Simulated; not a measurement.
# Al3Sb3B2Ta, r2SCAN: a self-consistent calculation at fixed positions

Program: an electronic-structure code (development build), plane waves with its own PAW datasets. The cell is a stack of two films. It was generated, and needn't be a real material.

## Input

Lengths are in Å, energies in eV and positions fractional. Keys for the starting density, mixing and convergence are left out.

```yaml
crystal:
  lattice:
    - [3.637019, -0.052772, 0.070646]
    - [-1.864211, 3.140477, 0.026244]
    - [0.334873, 0.336986, 17.381068]
  atoms:
    - { symbol: Al, position: [0.536092, 0.857772, 0.098785] }
    - { symbol: Al, position: [0.296699, 0.242539, 0.378631] }
    - { symbol: Al, position: [0.875396, 0.571885, 0.668809] }
    - { symbol: Sb, position: [0.248628, 0.194623, 0.165009] }
    - { symbol: Sb, position: [0.854518, 0.465017, 0.465371] }
    - { symbol: Sb, position: [0.664142, 0.905521, 0.731332] }
    - { symbol: B, position: [0.795979, 0.518127, 0.868703] }
    - { symbol: B, position: [0.102601, 0.124893, 0.898286] }
    - { symbol: Ta, position: [0.513682, 0.844032, 0.935074] }
kpoints:
  mp_grid: { grid: [6, 6, 1], shift: [0.0, 0.5, 0.5] }
magnetization:
  spin_polarized: false
scf:
  occupations: { method: fermi_dirac }
  lower_state_search: "off"
hamiltonian:
  pseudopotentials: { kind: paw }
  xc: r2scan
basis:
  ecutwfc: 500
```

## Result

- Free energy: -31365.2316 eV per cell, -3485.0257 eV per atom (its zero depends on the PAW datasets)
- Energy extrapolated to zero smearing: -31365.1601 eV per cell
- Valence electrons: 73
- k-points at the start of the run: 18
- Spin: not polarised

Electrons near each atom are the smooth valence density's integral over a sphere (radii in Å: Al 1.40, Sb 1.40, B 1.15, Ta 1.40). The spheres may overlap, only waves up to 11 Å⁻¹ are summed, and the values aren't ionic charges.

| Atom | Electrons |
|---|---|
| Al 1 | 2.64 |
| Al 2 | 2.09 |
| Al 3 | 2.75 |
| Sb 4 | 13.48 |
| Sb 5 | 13.27 |
| Sb 6 | 13.62 |
| B 7 | 2.66 |
| B 8 | 3.15 |
| Ta 9 | 11.56 |

Long-wave Fourier components of the smooth valence density, as its integral over the cell times exp(-iG·r), in electrons:

| h k l | d, Å | Re | Im |
|---|---|---|---|
| 0 0 1 | 17.361 | 6.28 | 6.55 |
| 0 0 2 | 8.680 | 0.69 | 2.37 |
| 0 0 3 | 5.787 | -14.9 | -9.75 |
| 0 0 4 | 4.340 | 4.19 | 34.0 |
| 0 0 5 | 3.472 | -12.5 | 13.4 |
| 1 -1 0 | 3.180 | 0.13 | 5.09 |
| 1 -1 1 | 3.136 | -5.22 | 2.38 |
| 1 -1 -1 | 3.120 | 22.6 | 15.1 |
| 0 1 0 | 3.111 | 5.26 | -0.47 |
| 1 0 0 | 3.097 | -4.64 | 7.15 |
| 0 1 1 | 3.084 | -1.64 | 9.37 |
| 1 0 1 | 3.078 | -25.8 | -18.4 |
| 0 1 -1 | 3.041 | 27.9 | -5.14 |
| 1 0 -1 | 3.021 | 5.04 | -4.57 |

This state isn't known to be the ground state.
